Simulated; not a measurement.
# Rb2F6Cs2, PBE: a self-consistent calculation at fixed positions

Program: an electronic-structure code (development build), plane waves with its own PAW datasets. The cell is a known structure type with other elements put in, then strained and with its atoms displaced. It was generated, and needn't be a real material.

## Input

Lengths are in Å, energies in eV and positions fractional. Keys for the starting density, mixing and convergence are left out.

```yaml
crystal:
  lattice:
    - [0.018183, 4.780745, 4.783313]
    - [4.858793, 0.003862, 4.797635]
    - [4.94966, 4.885933, -0.087005]
  atoms:
    - { symbol: Rb, position: [0.500094, 0.497413, 0.510061] }
    - { symbol: F, position: [0.760828, 0.244047, 0.230317] }
    - { symbol: F, position: [0.23364, 0.773882, 0.219413] }
    - { symbol: F, position: [0.218153, 0.763457, 0.773584] }
    - { symbol: F, position: [0.767414, 0.230782, 0.764504] }
    - { symbol: F, position: [0.23222, 0.219966, 0.78287] }
    - { symbol: F, position: [0.7703, 0.771119, 0.220102] }
    - { symbol: Rb, position: [0.000199, 0.986033, 0.016548] }
    - { symbol: Cs, position: [0.236295, 0.259868, 0.2572] }
    - { symbol: Cs, position: [0.762441, 0.735834, 0.742791] }
kpoints:
  mp_grid: { grid: [3, 3, 3], shift: [0.5, 0.0, 0.5] }
magnetization:
  spin_polarized: false
scf:
  occupations: { method: fermi_dirac }
  lower_state_search: "off"
hamiltonian:
  pseudopotentials: { kind: paw }
  xc: pbe
basis:
  ecutwfc: 420
```

## Result

- Free energy: -22728.8429 eV per cell, -2272.8843 eV per atom (its zero depends on the PAW datasets)
- Energy extrapolated to zero smearing: -22728.6902 eV per cell
- Valence electrons: 78
- k-points at the start of the run: 14
- Spin: not polarised

Electrons near each atom are the smooth valence density's integral over a sphere (radii in Å: Rb 1.40, F 0.96, Cs 1.40). The spheres may overlap, only waves up to 11 Å⁻¹ are summed, and the values aren't ionic charges.

| Atom | Electrons |
|---|---|
| Rb 1 | 7.52 |
| F 2 | 6.61 |
| F 3 | 6.62 |
| F 4 | 6.61 |
| F 5 | 6.60 |
| F 6 | 6.60 |
| F 7 | 6.61 |
| Rb 8 | 7.79 |
| Cs 9 | 6.67 |
| Cs 10 | 6.67 |

Long-wave Fourier components of the smooth valence density, as its integral over the cell times exp(-iG·r), in electrons:

| h k l | d, Å | Re | Im |
|---|---|---|---|
| 0 0 1 | 5.713 | 5.74 | -0.19 |
| 1 1 1 | 5.578 | 3.91 | 0.31 |
| 0 1 0 | 5.573 | 3.77 | 0.44 |
| 1 0 0 | 5.550 | 5.79 | 0.12 |
| 0 1 1 | 4.894 | 14.8 | 0.61 |
| 1 1 0 | 4.833 | 15.0 | 0.51 |
| 1 0 1 | 4.830 | 14.9 | -1.22 |
| 1 1 2 | 3.476 | 6.24 | -2.14 |
| 1 0 -1 | 3.464 | 6.64 | -0.71 |
| 0 1 -1 | 3.452 | 6.80 | 1.59 |
| 1 2 1 | 3.414 | 5.85 | 0.10 |
| 1 -1 0 | 3.400 | 5.87 | -2.14 |
| 2 1 1 | 3.381 | 5.81 | 0.61 |
| 0 1 2 | 2.980 | 1.48 | 0.32 |

This state isn't known to be the ground state.
